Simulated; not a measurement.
# Ni2Gd, PBE: a self-consistent calculation at fixed positions

Program: an electronic-structure code (development build), plane waves with its own PAW datasets. The cell is a known structure type with other elements put in, then strained and with its atoms displaced. It was generated, and needn't be a real material.

## Input

Lengths are in Å, energies in eV and positions fractional. Keys for the starting density, mixing and convergence are left out.

```yaml
crystal:
  lattice:
    - [-0.004689, 3.945415, -0.012553]
    - [3.92233, -0.004689, 0.00471]
    - [1.953132, 1.985524, -4.755014]
  atoms:
    - { symbol: Ni, position: [0.748268, 0.279803, 0.51499] }
    - { symbol: Ni, position: [0.220477, 0.736701, 0.496918] }
    - { symbol: Gd, position: [0.98417, 0.985906, 0.018451] }
kpoints:
  mp_grid: { grid: [5, 5, 4], shift: [0.5, 0.0, 0.5] }
magnetization:
  spin_polarized: false
scf:
  occupations: { method: fermi_dirac }
  lower_state_search: "off"
hamiltonian:
  pseudopotentials: { kind: paw }
  xc: pbe
basis:
  ecutwfc: 420
```

## Result

- Free energy: -21003.6610 eV per cell, -7001.2203 eV per atom (its zero depends on the PAW datasets)
- Energy extrapolated to zero smearing: -21003.1624 eV per cell
- Valence electrons: 54
- k-points at the start of the run: 50
- Spin: not polarised

Electrons near each atom are the smooth valence density's integral over a sphere (radii in Å: Ni 1.38, Gd 1.40). The spheres may overlap, only waves up to 11 Å⁻¹ are summed, and the values aren't ionic charges.

| Atom | Electrons |
|---|---|
| Ni 1 | 17.25 |
| Ni 2 | 17.25 |
| Gd 3 | 15.77 |

Long-wave Fourier components of the smooth valence density, as its integral over the cell times exp(-iG·r), in electrons:

| h k l | d, Å | Re | Im |
|---|---|---|---|
| 0 0 1 | 4.751 | -18.1 | -0.44 |
| 1 0 1 | 3.652 | 7.88 | -0.46 |
| 1 0 0 | 3.635 | 14.6 | 1.46 |
| 0 1 0 | 3.629 | 8.05 | 1.28 |
| 0 1 1 | 3.623 | 17.7 | -0.84 |
| 1 -1 0 | 2.785 | -15.8 | -3.79 |
| 1 1 1 | 2.778 | -15.2 | 0.49 |
| 1 0 2 | 2.478 | 13.6 | -1.04 |
| 0 1 -1 | 2.467 | 10.5 | 1.74 |
| 1 0 -1 | 2.462 | 7.77 | 1.76 |
| 0 1 2 | 2.461 | 2.68 | -0.49 |
| 1 -1 1 | 2.409 | 32.3 | 1.81 |
| 1 1 2 | 2.401 | 31.1 | -1.00 |
| 1 -1 -1 | 2.396 | 31.8 | 5.49 |

This state isn't known to be the ground state.
